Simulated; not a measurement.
# H8F2N2, r2SCAN: a self-consistent calculation at fixed positions

Program: an electronic-structure code (development build), plane waves with its own PAW datasets. The cell is strained, with displaced atoms. It was generated, and needn't be a real material.

## Input

Lengths are in Å, energies in eV and positions fractional. Keys for the starting density, mixing and convergence are left out.

```yaml
crystal:
  lattice:
    - [2.169701, 3.675588, 0.038309]
    - [-2.179814, 3.681427, 0.157359]
    - [-0.192123, 0.182309, 7.726525]
  atoms:
    - { symbol: H, position: [0.460814, 0.098683, 0.424884] }
    - { symbol: H, position: [0.933681, 0.519705, 0.912569] }
    - { symbol: H, position: [0.455429, 0.491398, 0.432804] }
    - { symbol: H, position: [0.560773, 0.936376, 0.93555] }
    - { symbol: H, position: [0.089898, 0.44539, 0.426816] }
    - { symbol: H, position: [0.548177, 0.559501, 0.913375] }
    - { symbol: H, position: [0.339492, 0.319639, 0.210538] }
    - { symbol: H, position: [0.657951, 0.689518, 0.705701] }
    - { symbol: F, position: [0.339095, 0.342318, 0.020418] }
    - { symbol: F, position: [0.67376, 0.67544, 0.502413] }
    - { symbol: "N", position: [0.341444, 0.319813, 0.366014] }
    - { symbol: "N", position: [0.671486, 0.660858, 0.867185] }
kpoints:
  mp_grid: { grid: [5, 5, 3], shift: [0.5, 0.0, 0.5] }
magnetization:
  spin_polarized: false
scf:
  occupations: { method: fermi_dirac, width: 0.1068 }
  lower_state_search: "off"
hamiltonian:
  pseudopotentials: { kind: paw }
  xc: r2scan
basis:
  ecutwfc: 500
```

## Result

- Free energy: -2519.5081 eV per cell, -209.9590 eV per atom (its zero depends on the PAW datasets)
- Energy extrapolated to zero smearing: -2519.5081 eV per cell
- Valence electrons: 32
- k-points at the start of the run: 38
- Spin: not polarised

Electrons near each atom are the smooth valence density's integral over a sphere (radii in Å: H 0.66, F 0.96, N 1.02). The spheres may overlap, only waves up to 11 Å⁻¹ are summed, and the values aren't ionic charges.

| Atom | Electrons |
|---|---|
| H 1 | 1.18 |
| H 2 | 0.92 |
| H 3 | 0.68 |
| H 4 | 0.67 |
| H 5 | 0.88 |
| H 6 | 1.25 |
| H 7 | 0.69 |
| H 8 | 0.63 |
| F 9 | 6.73 |
| F 10 | 6.73 |
| N 11 | 5.53 |
| N 12 | 5.55 |

Long-wave Fourier components of the smooth valence density, as its integral over the cell times exp(-iG·r), in electrons:

| h k l | d, Å | Re | Im |
|---|---|---|---|
| 0 0 1 | 7.711 | -0.13 | -0.75 |
| 0 0 2 | 3.855 | 12.4 | 8.88 |
| 0 1 0 | 3.742 | -11.8 | 0.03 |
| 1 0 0 | 3.739 | -12.1 | 0.42 |
| 1 1 0 | 3.675 | -12.2 | 0.50 |
| 0 1 1 | 3.463 | -8.02 | -4.94 |
| 1 0 -1 | 3.390 | 6.97 | -5.50 |
| 1 1 1 | 3.384 | 8.06 | 5.29 |
| 1 0 1 | 3.339 | -7.20 | -4.28 |
| 0 1 -1 | 3.277 | 6.35 | -4.88 |
| 1 1 -1 | 3.255 | -5.93 | 4.57 |
| 0 1 2 | 2.785 | -5.76 | -2.68 |
| 1 1 2 | 2.729 | -3.80 | -2.90 |
| 1 0 -2 | 2.711 | -3.82 | 3.37 |

This state isn't known to be the ground state.
